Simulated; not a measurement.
# Nb4Se4I4, r2SCAN: a self-consistent calculation at fixed positions

Program: an electronic-structure code (development build), plane waves with its own PAW datasets. The cell is strained, with displaced atoms. It was generated, and needn't be a real material.

## Input

Lengths are in Å, energies in eV and positions fractional. Keys for the starting density, mixing and convergence are left out.

```yaml
crystal:
  lattice:
    - [0.014098, 5.485709, 5.4221]
    - [5.413529, 0.022198, 5.413999]
    - [5.403145, 5.467225, 0.032582]
  atoms:
    - { symbol: Nb, position: [0.412792, 0.409941, 0.395751] }
    - { symbol: Nb, position: [0.737893, 0.38498, 0.486025] }
    - { symbol: Nb, position: [0.372425, 0.425255, 0.797425] }
    - { symbol: Nb, position: [0.42076, 0.804812, 0.411752] }
    - { symbol: Se, position: [0.607065, 0.591906, 0.678289] }
    - { symbol: Se, position: [0.128822, 0.624521, 0.618129] }
    - { symbol: Se, position: [0.636835, 0.586741, 0.152622] }
    - { symbol: Se, position: [0.645923, 0.109628, 0.607024] }
    - { symbol: I, position: [0.081972, 0.131283, 0.127726] }
    - { symbol: I, position: [0.59991, 0.130228, 0.163673] }
    - { symbol: I, position: [0.160182, 0.100006, 0.632109] }
    - { symbol: I, position: [0.173657, 0.62887, 0.112844] }
kpoints:
  mp_grid: { grid: [3, 3, 3], shift: [0.0, 0.5, 0.0] }
magnetization:
  spin_polarized: false
scf:
  occupations: { method: gaussian, width: 0.2108 }
  lower_state_search: "off"
hamiltonian:
  pseudopotentials: { kind: paw }
  xc: r2scan
basis:
  ecutwfc: 500
```

## Result

- Free energy: -70284.2865 eV per cell, -5857.0239 eV per atom (its zero depends on the PAW datasets)
- Energy extrapolated to zero smearing: -70284.2042 eV per cell
- Valence electrons: 184
- k-points at the start of the run: 14
- Spin: not polarised

Electrons near each atom are the smooth valence density's integral over a sphere (radii in Å: Nb 1.40, Se 1.40, I 1.40). The spheres may overlap, only waves up to 11 Å⁻¹ are summed, and the values aren't ionic charges.

| Atom | Electrons |
|---|---|
| Nb 1 | 11.80 |
| Nb 2 | 12.06 |
| Nb 3 | 11.72 |
| Nb 4 | 11.43 |
| Se 5 | 15.74 |
| Se 6 | 15.42 |
| Se 7 | 15.49 |
| Se 8 | 15.52 |
| I 9 | 15.10 |
| I 10 | 15.21 |
| I 11 | 15.17 |
| I 12 | 15.17 |

Long-wave Fourier components of the smooth valence density, as its integral over the cell times exp(-iG·r), in electrons:

| h k l | d, Å | Re | Im |
|---|---|---|---|
| 1 1 1 | 6.288 | -13.9 | 2.55 |
| 1 0 0 | 6.266 | -31.3 | -11.1 |
| 0 1 0 | 6.254 | -25.2 | -10.9 |
| 0 0 1 | 6.238 | -26.4 | -4.91 |
| 1 0 1 | 5.465 | 20.9 | -0.62 |
| 1 1 0 | 5.402 | 29.4 | 2.12 |
| 0 1 1 | 5.401 | 2.78 | -2.90 |
| 2 1 1 | 3.856 | 4.70 | -21.5 |
| 1 1 2 | 3.843 | 2.33 | -4.40 |
| 1 -1 0 | 3.840 | 4.29 | -0.13 |
| 1 2 1 | 3.828 | 3.80 | 0.96 |
| 0 1 -1 | 3.828 | 2.37 | 7.34 |
| 1 0 -1 | 3.811 | 7.87 | -7.57 |
| 2 1 2 | 3.297 | -1.48 | 3.47 |

This state isn't known to be the ground state.
